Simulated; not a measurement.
# Cu6S6, PBE +U: a self-consistent calculation at fixed positions

Program: an electronic-structure code (development build), plane waves with its own PAW datasets. The cell is a known structure type with other elements put in, at an estimated volume. It was generated, and needn't be a real material.

## Input

Lengths are in Å, energies in eV and positions fractional. Keys for the starting density, mixing and convergence are left out.

```yaml
crystal:
  lattice:
    - [5.78912969, 0.0, 0.0]
    - [-2.59213445, 5.17637444, 0.0]
    - [-5.1842689, -8.39405315, 6.05965877]
  atoms:
    - { symbol: Cu, position: [0.0, 0.33, 0.0] }
    - { symbol: Cu, position: [0.0, 0.33, 0.5] }
    - { symbol: Cu, position: [0.0, 0.0, 0.165] }
    - { symbol: Cu, position: [0.0, 0.0, 0.665] }
    - { symbol: Cu, position: [0.33, 0.0, 0.0] }
    - { symbol: Cu, position: [0.33, 0.0, 0.5] }
    - { symbol: S, position: [0.7, 0.7, 0.215] }
    - { symbol: S, position: [0.7, 0.7, 0.715] }
    - { symbol: S, position: [0.43, 0.7, 0.35] }
    - { symbol: S, position: [0.43, 0.7, 0.85] }
    - { symbol: S, position: [0.7, 0.43, 0.35] }
    - { symbol: S, position: [0.7, 0.43, 0.85] }
kpoints:
  mp_grid: { grid: [6, 6, 3], shift: [0.5, 0.5, 0.0] }
magnetization:
  spin_polarized: true
scf:
  occupations: { method: gaussian, width: 0.0612 }
hamiltonian:
  pseudopotentials: { kind: paw }
  xc: pbe
  hubbard:
    projectors: all-electron-ortho-atomic
    sites:
      - { species: Cu, l: d, u_eff: 1.34 }
      - { species: S, l: p, u_eff: 0.0 }
    v: [{ species: [Cu, S], l: [d, p], v: 0.83, r_cut: 2.806 }]
basis:
  ecutwfc: 420
```

## Result

- Free energy: -45159.8527 eV per cell, -3763.3211 eV per atom (its zero depends on the PAW datasets)
- Energy extrapolated to zero smearing: -45159.8446 eV per cell
- Valence electrons: 150
- k-points at the start of the run: 33
- Spin: collinear, with every site's spin moment under 0.01 μB

Electrons near each atom are the smooth valence density's integral over a sphere (radii in Å: Cu 1.40, S 1.32). The spheres may overlap, only waves up to 11 Å⁻¹ are summed, and the values aren't ionic charges.

| Atom | Electrons |
|---|---|
| Cu 1 | 18.69 |
| Cu 2 | 18.69 |
| Cu 3 | 18.69 |
| Cu 4 | 18.69 |
| Cu 5 | 18.69 |
| Cu 6 | 18.69 |
| S 7 | 5.45 |
| S 8 | 5.45 |
| S 9 | 5.45 |
| S 10 | 5.45 |
| S 11 | 5.45 |
| S 12 | 5.45 |

Long-wave Fourier components of the smooth valence density, as the integral over the cell of the density times exp(-iG·r), in electrons:

| h k l | d, Å | Re | Im |
|---|---|---|---|
| 0 1 -2 | 4.926 | 7.75 | 0.00 |
| 1 0 -2 | 4.926 | 7.75 | 0.00 |
| 1 -1 0 | 4.926 | 7.75 | 0.00 |
| 0 0 2 | 3.030 | 36.4 | -17.8 |
| 0 1 0 | 3.030 | 36.4 | -17.8 |
| 1 0 0 | 3.030 | 36.4 | -17.8 |
| 1 1 -4 | 2.844 | -48.2 | -63.0 |
| 1 -2 2 | 2.844 | -48.2 | -63.0 |
| 2 -1 -2 | 2.844 | -48.2 | 63.0 |
| 1 -1 -2 | 2.581 | -42.0 | 26.2 |
| 1 -1 2 | 2.581 | -42.0 | -26.2 |
| 1 1 -2 | 2.581 | -42.0 | -26.2 |
| 0 2 -4 | 2.463 | -5.08 | 0.00 |
| 2 0 -4 | 2.463 | -5.08 | 0.00 |

This state isn't known to be the ground state.
